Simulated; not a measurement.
# Cs2Gd2Mn2Se6, r2SCAN: a self-consistent calculation at fixed positions

Program: an electronic-structure code (development build), plane waves with its own PAW datasets. The cell is strained, with displaced atoms. It was generated, and needn't be a real material.

## Input

Lengths are in Å, energies in eV and positions fractional. Keys for the starting density, mixing and convergence are left out.

```yaml
crystal:
  lattice:
    - [4.352465, -0.07891, -0.019927]
    - [2.323051, -7.773936, 0.026454]
    - [0.052402, 0.051471, -11.465456]
  atoms:
    - { symbol: Cs, position: [0.775427, 0.524272, 0.762834] }
    - { symbol: Cs, position: [0.297644, 0.427731, 0.242005] }
    - { symbol: Gd, position: [0.004395, 0.025297, 0.997896] }
    - { symbol: Gd, position: [0.982257, 0.032136, 0.485991] }
    - { symbol: Mn, position: [0.503742, 0.074614, 0.752427] }
    - { symbol: Mn, position: [0.624781, 0.874489, 0.228115] }
    - { symbol: Se, position: [0.336997, 0.252973, 0.963761] }
    - { symbol: Se, position: [0.553976, 0.788916, 0.440399] }
    - { symbol: Se, position: [0.618025, 0.759906, 0.045786] }
    - { symbol: Se, position: [0.476772, 0.249207, 0.561269] }
    - { symbol: Se, position: [0.06986, 0.863756, 0.746018] }
    - { symbol: Se, position: [0.978899, 0.112135, 0.260973] }
kpoints:
  mp_grid: { grid: [4, 3, 2], shift: [0.5, 0.0, 0.0] }
magnetization:
  spin_polarized: false
scf:
  occupations: { method: methfessel_paxton, width: 0.0496 }
hamiltonian:
  pseudopotentials: { kind: paw }
  xc: r2scan
basis:
  ecutwfc: 500
```

## Result

- Free energy: -70734.5420 eV per cell, -5894.5452 eV per atom (its zero depends on the PAW datasets)
- Energy extrapolated to zero smearing: -70734.5428 eV per cell
- Valence electrons: 180
- k-points at the start of the run: 12
- Spin: not polarised

Electrons near each atom are the smooth valence density's integral over a sphere (radii in Å: Cs 1.40, Gd 1.40, Mn 1.40, Se 1.40). The spheres may overlap, only waves up to 11 Å⁻¹ are summed, and the values aren't ionic charges.

| Atom | Electrons |
|---|---|
| Cs 1 | 6.69 |
| Cs 2 | 6.70 |
| Gd 3 | 15.78 |
| Gd 4 | 15.94 |
| Mn 5 | 13.97 |
| Mn 6 | 14.12 |
| Se 7 | 15.09 |
| Se 8 | 15.03 |
| Se 9 | 15.10 |
| Se 10 | 15.13 |
| Se 11 | 14.98 |
| Se 12 | 15.10 |

Long-wave Fourier components of the smooth valence density, as its integral over the cell times exp(-iG·r), in electrons:

| h k l | d, Å | Re | Im |
|---|---|---|---|
| 0 0 1 | 11.465 | 3.05 | -1.88 |
| 0 1 0 | 7.730 | 66.0 | -3.16 |
| 0 1 -1 | 6.438 | -12.1 | 4.50 |
| 0 1 1 | 6.381 | 6.18 | -0.06 |
| 0 0 2 | 5.732 | 8.38 | -0.24 |
| 0 1 -2 | 4.625 | 1.83 | -11.6 |
| 0 1 2 | 4.584 | 0.51 | -5.81 |
| 1 1 0 | 4.229 | -5.83 | 0.45 |
| 1 0 0 | 4.147 | -12.1 | 6.39 |
| 1 1 1 | 3.976 | -35.6 | -1.94 |
| 1 1 -1 | 3.959 | 7.42 | -7.12 |
| 1 0 1 | 3.914 | 18.4 | -7.68 |
| 1 0 -1 | 3.886 | -8.43 | -2.42 |
| 0 2 0 | 3.865 | -11.0 | 3.40 |

This state isn't known to be the ground state.
